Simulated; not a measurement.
# Ti2O4, PBEsol +U with spin-orbit coupling: a self-consistent calculation at fixed positions

Program: an electronic-structure code (development build), plane waves with its own PAW datasets. The cell is a known structure type with other elements put in, at an estimated volume. It was generated, and needn't be a real material.

## Input

Lengths are in Å, energies in eV and positions fractional. Keys for the starting density, mixing and convergence are left out.

```yaml
crystal:
  lattice:
    - [4.313489, 0.0, 0.0]
    - [0.0, 4.313489, 0.0]
    - [0.0, 0.0, 2.900246]
  atoms:
    - { symbol: Ti, position: [0.0, 0.0, 0.0], spin: 1, spin_axis: [0.0, 0.0, 1.0] }
    - { symbol: Ti, position: [0.5, 0.5, 0.5], spin: 1, spin_axis: [0.0, 0.0, 1.0] }
    - { symbol: O, position: [0.307, 0.307, 0.0] }
    - { symbol: O, position: [0.193, 0.807, 0.5] }
    - { symbol: O, position: [0.693, 0.693, 0.0] }
    - { symbol: O, position: [0.807, 0.193, 0.5] }
kpoints:
  mp_grid: { grid: [4, 4, 6], shift: [0.5, 0.5, 0.5] }
magnetization:
  noncollinear: true
  spin_orbit: true
scf:
  occupations: { method: gaussian, width: 0.0313 }
hamiltonian:
  pseudopotentials: { kind: paw_fr }
  xc: pbesol
  hubbard:
    projectors: all-electron-ortho-atomic
    sites: [{ species: Ti, l: d, u_eff: 5.3 }]
basis:
  ecutwfc: 420
```

## Result

- Free energy: -7189.7404 eV per cell, -1198.2901 eV per atom (its zero depends on the PAW datasets)
- Energy extrapolated to zero smearing: -7189.7404 eV per cell
- Valence electrons: 48
- k-points at the start of the run: 9
- Spin: spinor wavefunctions, with every site's spin moment under 0.01 μB

Electrons near each atom are the smooth valence density's integral over a sphere (radii in Å: Ti 1.40, O 0.95). The spheres may overlap, only waves up to 11 Å⁻¹ are summed, and the values aren't ionic charges.

| Atom | Electrons |
|---|---|
| Ti 1 | 12.83 |
| Ti 2 | 12.83 |
| O 3 | 5.92 |
| O 4 | 5.92 |
| O 5 | 5.92 |
| O 6 | 5.92 |

Eigenvalues of the Hubbard occupation matrices (spin and orbital together):

- Ti 1 3d: 0.13 0.13 0.16 0.16 0.16 0.16 0.31 0.31 0.32 0.32
- Ti 2 3d: 0.13 0.13 0.16 0.16 0.16 0.16 0.31 0.31 0.32 0.32

Long-wave Fourier components of the smooth valence density, as its integral over the cell times exp(-iG·r), in electrons:

| h k l | d, Å | Re | Im |
|---|---|---|---|
| 1 1 0 | 3.050 | 16.6 | 0.00 |
| 1 -1 0 | 3.050 | 16.6 | 0.00 |
| 0 1 1 | 2.407 | 6.32 | 0.00 |
| 0 1 -1 | 2.407 | 6.32 | 0.00 |
| 1 0 1 | 2.407 | 6.32 | 0.00 |
| 1 0 -1 | 2.407 | 6.32 | 0.00 |
| 0 2 0 | 2.157 | 0.27 | 0.00 |
| 2 0 0 | 2.157 | 0.27 | 0.00 |
| 1 1 1 | 2.102 | -11.6 | 0.00 |
| 1 1 -1 | 2.102 | -11.6 | 0.00 |
| 1 -1 1 | 2.102 | 11.6 | 0.00 |
| 1 -1 -1 | 2.102 | 11.6 | 0.00 |
| 1 2 0 | 1.929 | 7.22 | 0.00 |
| 1 -2 0 | 1.929 | -7.22 | 0.00 |

This state isn't known to be the ground state.
